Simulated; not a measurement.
# Al2Sn2Cr3, r2SCAN: a self-consistent calculation at fixed positions

Program: an electronic-structure code (development build), plane waves with its own PAW datasets. The cell is a known structure type with other elements put in, at an estimated volume. It was generated, and needn't be a real material.

## Input

Lengths are in Å, energies in eV and positions fractional. Keys for the starting density, mixing and convergence are left out.

```yaml
crystal:
  lattice:
    - [0.0, 0.0, 4.386374]
    - [3.852964, 0.0, 0.0]
    - [1.926482, 8.652814, -2.193187]
  atoms:
    - { symbol: Al, position: [0.4378, 0.0622, 0.8756] }
    - { symbol: Al, position: [0.5622, 0.9378, 0.1244] }
    - { symbol: Sn, position: [0.3629, 0.6371, 0.7258] }
    - { symbol: Sn, position: [0.6371, 0.3629, 0.2742] }
    - { symbol: Cr, position: [0.0, 0.5, 0.0] }
    - { symbol: Cr, position: [0.1829, 0.8171, 0.3658] }
    - { symbol: Cr, position: [0.8171, 0.1829, 0.6342] }
kpoints:
  mp_grid: { grid: [4, 5, 2], shift: [0.5, 0.5, 0.0] }
magnetization:
  spin_polarized: false
scf:
  occupations: { method: fermi_dirac }
  lower_state_search: "off"
hamiltonian:
  pseudopotentials: { kind: paw }
  xc: r2scan
basis:
  ecutwfc: 500
```

## Result

- Free energy: -23292.9254 eV per cell, -3327.5608 eV per atom (its zero depends on the PAW datasets)
- Energy extrapolated to zero smearing: -23292.6431 eV per cell
- Valence electrons: 76
- k-points at the start of the run: 20
- Spin: not polarised

Electrons near each atom are the smooth valence density's integral over a sphere (radii in Å: Al 1.40, Sn 1.40, Cr 1.40). The spheres may overlap, only waves up to 11 Å⁻¹ are summed, and the values aren't ionic charges.

| Atom | Electrons |
|---|---|
| Al 1 | 2.67 |
| Al 2 | 2.67 |
| Sn 3 | 12.56 |
| Sn 4 | 12.56 |
| Cr 5 | 12.75 |
| Cr 6 | 12.75 |
| Cr 7 | 12.75 |

Long-wave Fourier components of the smooth valence density, as its integral over the cell times exp(-iG·r), in electrons:

| h k l | d, Å | Re | Im |
|---|---|---|---|
| 0 0 1 | 8.653 | -4.76 | 0.00 |
| 0 0 2 | 4.326 | -11.3 | 0.00 |
| 1 0 0 | 4.252 | 4.33 | 0.00 |
| 1 0 -1 | 4.252 | 4.33 | 0.00 |
| 0 1 0 | 3.761 | -12.5 | 0.00 |
| 0 1 1 | 3.761 | -12.5 | 0.00 |
| 1 0 1 | 3.492 | 5.68 | 0.00 |
| 1 0 -2 | 3.492 | 5.68 | 0.00 |
| 0 1 2 | 3.204 | -13.1 | 0.00 |
| 0 1 -1 | 3.204 | -13.1 | 0.00 |
| 1 1 0 | 2.895 | 24.0 | 0.00 |
| 1 -1 -1 | 2.895 | 24.0 | 0.00 |
| 0 0 3 | 2.884 | 30.3 | 0.00 |
| 1 1 1 | 2.745 | -23.0 | 0.00 |

This state isn't known to be the ground state.
